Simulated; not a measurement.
# FeAsO4, r2SCAN: a self-consistent calculation at fixed positions

Program: an electronic-structure code (development build), plane waves with its own PAW datasets. The cell is a known structure type with other elements put in, at an estimated volume. It was generated, and needn't be a real material.

## Input

Lengths are in Å, energies in eV and positions fractional. Keys for the starting density, mixing and convergence are left out.

```yaml
crystal:
  lattice:
    - [-2.409098, 2.409098, 3.264573]
    - [2.409098, -2.409098, 3.264573]
    - [2.409098, 2.409098, -3.264573]
  atoms:
    - { symbol: Fe, position: [0.0, 0.0, 0.0], spin: 4.0 }
    - { symbol: As, position: [0.25, 0.75, 0.5] }
    - { symbol: O, position: [0.389, 0.35, 0.503] }
    - { symbol: O, position: [0.65, 0.153, 0.039] }
    - { symbol: O, position: [0.847, 0.886, 0.497] }
    - { symbol: O, position: [0.114, 0.611, 0.961] }
kpoints:
  mp_grid: { grid: [5, 5, 5], shift: [0.5, 0.5, 0.5] }
magnetization:
  spin_polarized: true
scf:
  occupations: { method: fermi_dirac }
hamiltonian:
  pseudopotentials: { kind: paw }
  xc: r2scan
basis:
  ecutwfc: 500
```

## Result

- Free energy: -11617.7717 eV per cell, -1936.2953 eV per atom (its zero depends on the PAW datasets)
- Energy extrapolated to zero smearing: -11617.7386 eV per cell
- Valence electrons: 55
- k-points at the start of the run: 21
- Spin: collinear
- Total spin moment of the cell: about 5.0 μB

Electrons near each atom are the smooth valence density's integral over a sphere (radii in Å: Fe 1.40, As 1.40, O 0.95). The spheres may overlap, only waves up to 11 Å⁻¹ are summed, and the values aren't ionic charges. The spin moments are the program's own, from other spheres that don't overlap.

| Atom | Electrons | Spin moment, μB |
|---|---|---|
| Fe 1 | 16.25 | 3.48 |
| As 2 | 14.03 | 0.02 |
| O 3 | 5.54 | 0.23 |
| O 4 | 5.54 | 0.23 |
| O 5 | 5.54 | 0.23 |
| O 6 | 5.54 | 0.23 |

Long-wave Fourier components of the smooth valence density, as the integral over the cell of the density times exp(-iG·r), in electrons:

| h k l | d, Å | Re | Im |
|---|---|---|---|
| 0 1 0 | 3.877 | 12.3 | 9.49 |
| 0 1 -1 | 3.877 | 12.3 | -9.49 |
| 1 0 0 | 3.877 | 12.3 | -9.49 |
| 1 0 -1 | 3.877 | 12.3 | 9.49 |
| 0 0 1 | 3.407 | 1.19 | 0.00 |
| 1 -1 0 | 3.407 | 1.19 | 0.00 |
| 1 1 -1 | 3.265 | 2.99 | 0.00 |
| 1 -1 1 | 2.409 | 3.74 | 0.00 |
| 1 -1 -1 | 2.409 | 3.74 | 0.00 |
| 0 2 -1 | 2.357 | 18.0 | -14.2 |
| 1 1 0 | 2.357 | 18.0 | 14.2 |
| 1 1 -2 | 2.357 | 18.0 | 14.2 |
| 2 0 -1 | 2.357 | 18.0 | -14.2 |
| 0 1 1 | 2.046 | 6.58 | -8.39 |

This state isn't known to be the ground state.
